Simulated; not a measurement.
# Al2HgSe4, PBE: a self-consistent calculation at fixed positions

Program: an electronic-structure code (development build), plane waves with its own PAW datasets. The cell is a slab in vacuum. It was generated, and needn't be a real material.

## Input

Lengths are in Å, energies in eV and positions fractional. Keys for the starting density, mixing and convergence are left out.

```yaml
crystal:
  lattice:
    - [6.660531, 0.0, 0.0]
    - [-2.223598, 5.30263, 0.0]
    - [0.0, 0.0, 14.521411]
  atoms:
    - { symbol: Al, position: [0.577616, 0.281316, 0.329142] }
    - { symbol: Hg, position: [0.819225, 0.901969, 0.143807] }
    - { symbol: Al, position: [0.392679, 0.179483, 0.065107] }
    - { symbol: Se, position: [0.471547, 0.988012, 0.20465] }
    - { symbol: Se, position: [0.901931, 0.649351, 0.290227] }
    - { symbol: Se, position: [0.688913, 0.582413, 0.025732] }
    - { symbol: Se, position: [0.125346, 0.349644, 0.112472] }
kpoints:
  mp_grid: { grid: [3, 4, 1], shift: [0.0, 0.0, 0.0] }
magnetization:
  spin_polarized: false
scf:
  occupations: { method: fermi_dirac }
  lower_state_search: "off"
hamiltonian:
  pseudopotentials: { kind: paw }
  xc: pbe
basis:
  ecutwfc: 420
```

## Result

- Free energy: -36763.7455 eV per cell, -5251.9636 eV per atom (its zero depends on the PAW datasets)
- Energy extrapolated to zero smearing: -36763.6640 eV per cell
- Valence electrons: 90
- k-points at the start of the run: 7
- Spin: not polarised

Electrons near each atom are the smooth valence density's integral over a sphere (radii in Å: Al 1.40, Hg 1.40, Se 1.40). The spheres may overlap, only waves up to 11 Å⁻¹ are summed, and the values aren't ionic charges.

| Atom | Electrons |
|---|---|
| Al 1 | 1.83 |
| Hg 2 | 18.66 |
| Al 3 | 1.94 |
| Se 4 | 15.04 |
| Se 5 | 14.85 |
| Se 6 | 15.00 |
| Se 7 | 14.86 |

Long-wave Fourier components of the smooth valence density, as its integral over the cell times exp(-iG·r), in electrons:

| h k l | d, Å | Re | Im |
|---|---|---|---|
| 0 0 1 | 14.521 | 41.3 | -61.9 |
| 0 0 2 | 7.261 | -13.2 | -37.7 |
| 1 0 0 | 6.142 | 6.85 | 24.7 |
| 1 0 1 | 5.657 | 13.1 | 3.60 |
| 1 0 -1 | 5.657 | -14.2 | 18.3 |
| 0 1 0 | 5.303 | -0.80 | 14.7 |
| 1 -1 0 | 5.108 | 13.6 | -4.81 |
| 0 1 1 | 4.981 | 8.11 | -7.68 |
| 0 1 -1 | 4.981 | -14.3 | 9.65 |
| 0 0 3 | 4.840 | -9.01 | -7.13 |
| 1 -1 1 | 4.819 | 15.2 | 8.48 |
| 1 -1 -1 | 4.819 | 20.4 | 10.3 |
| 1 0 2 | 4.689 | -0.79 | -0.78 |
| 1 0 -2 | 4.689 | -5.84 | 3.18 |

This state isn't known to be the ground state.
